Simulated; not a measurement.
# SbMn2Na3O6, a composed functional: a self-consistent calculation at fixed positions

Program: an electronic-structure code (development build), plane waves with its own PAW datasets. The cell is strained, with displaced atoms. It was generated, and needn't be a real material.

## Input

Lengths are in Å, energies in eV and positions fractional. Keys for the starting density, mixing and convergence are left out.

```yaml
crystal:
  lattice:
    - [2.822105, 4.811364, 0.050282]
    - [2.663315, -4.719448, 0.250268]
    - [1.560759, 0.144979, -5.164698]
  atoms:
    - { symbol: Sb, position: [0.994685, 0.994754, 0.994406] }
    - { symbol: Mn, position: [0.653947, 0.320507, 0.00068] }
    - { symbol: Mn, position: [0.327879, 0.679632, 0.00617] }
    - { symbol: Na, position: [0.499101, 0.512813, 0.487283] }
    - { symbol: Na, position: [0.825593, 0.155998, 0.492364] }
    - { symbol: Na, position: [0.160476, 0.831235, 0.507582] }
    - { symbol: O, position: [0.62797, 0.931416, 0.215845] }
    - { symbol: O, position: [0.054487, 0.382527, 0.790962] }
    - { symbol: O, position: [0.360853, 0.0494, 0.800336] }
    - { symbol: O, position: [0.943196, 0.641431, 0.196432] }
    - { symbol: O, position: [0.768031, 0.782673, 0.796813] }
    - { symbol: O, position: [0.229192, 0.229654, 0.214436] }
kpoints:
  mp_grid: { grid: [4, 4, 4], shift: [0.5, 0.0, 0.0] }
magnetization:
  spin_polarized: false
scf:
  occupations: { method: fermi_dirac, width: 0.0681 }
  lower_state_search: "off"
hamiltonian:
  pseudopotentials: { kind: paw }
  xc: { exchange: r2scan, correlation: pbe }
basis:
  ecutwfc: 500
```

## Result

- Free energy: -22184.0058 eV per cell, -1848.6671 eV per atom (its zero depends on the PAW datasets)
- Energy extrapolated to zero smearing: -22183.9167 eV per cell
- Valence electrons: 108
- k-points at the start of the run: 32
- Spin: not polarised

Electrons near each atom are the smooth valence density's integral over a sphere (radii in Å: Sb 1.40, Mn 1.40, Na 1.40, O 0.95). The spheres may overlap, only waves up to 11 Å⁻¹ are summed, and the values aren't ionic charges.

| Atom | Electrons |
|---|---|
| Sb 1 | 14.19 |
| Mn 2 | 14.29 |
| Mn 3 | 14.37 |
| Na 4 | 8.41 |
| Na 5 | 8.61 |
| Na 6 | 8.57 |
| O 7 | 5.76 |
| O 8 | 5.70 |
| O 9 | 5.77 |
| O 10 | 5.77 |
| O 11 | 5.87 |
| O 12 | 5.76 |

Long-wave Fourier components of the smooth valence density, as its integral over the cell times exp(-iG·r), in electrons:

| h k l | d, Å | Re | Im |
|---|---|---|---|
| 0 0 1 | 5.238 | 23.3 | -0.92 |
| 1 -1 0 | 4.760 | 0.59 | 0.13 |
| 1 0 0 | 4.697 | 2.61 | -0.24 |
| 0 1 0 | 4.615 | 5.45 | 2.41 |
| 1 0 1 | 3.981 | 0.65 | 1.09 |
| 0 1 1 | 3.825 | 1.48 | 1.13 |
| 1 -1 1 | 3.605 | -1.60 | -3.08 |
| 1 -1 -1 | 3.446 | -3.15 | -1.05 |
| 0 1 -1 | 3.188 | -0.26 | -0.77 |
| 1 0 -1 | 3.155 | -1.76 | -1.98 |
| 2 -1 0 | 2.752 | 4.63 | 1.29 |
| 1 -2 0 | 2.703 | 6.75 | -0.12 |
| 1 1 0 | 2.668 | 23.2 | 2.27 |
| 1 1 1 | 2.643 | 6.74 | 0.69 |

This state isn't known to be the ground state.
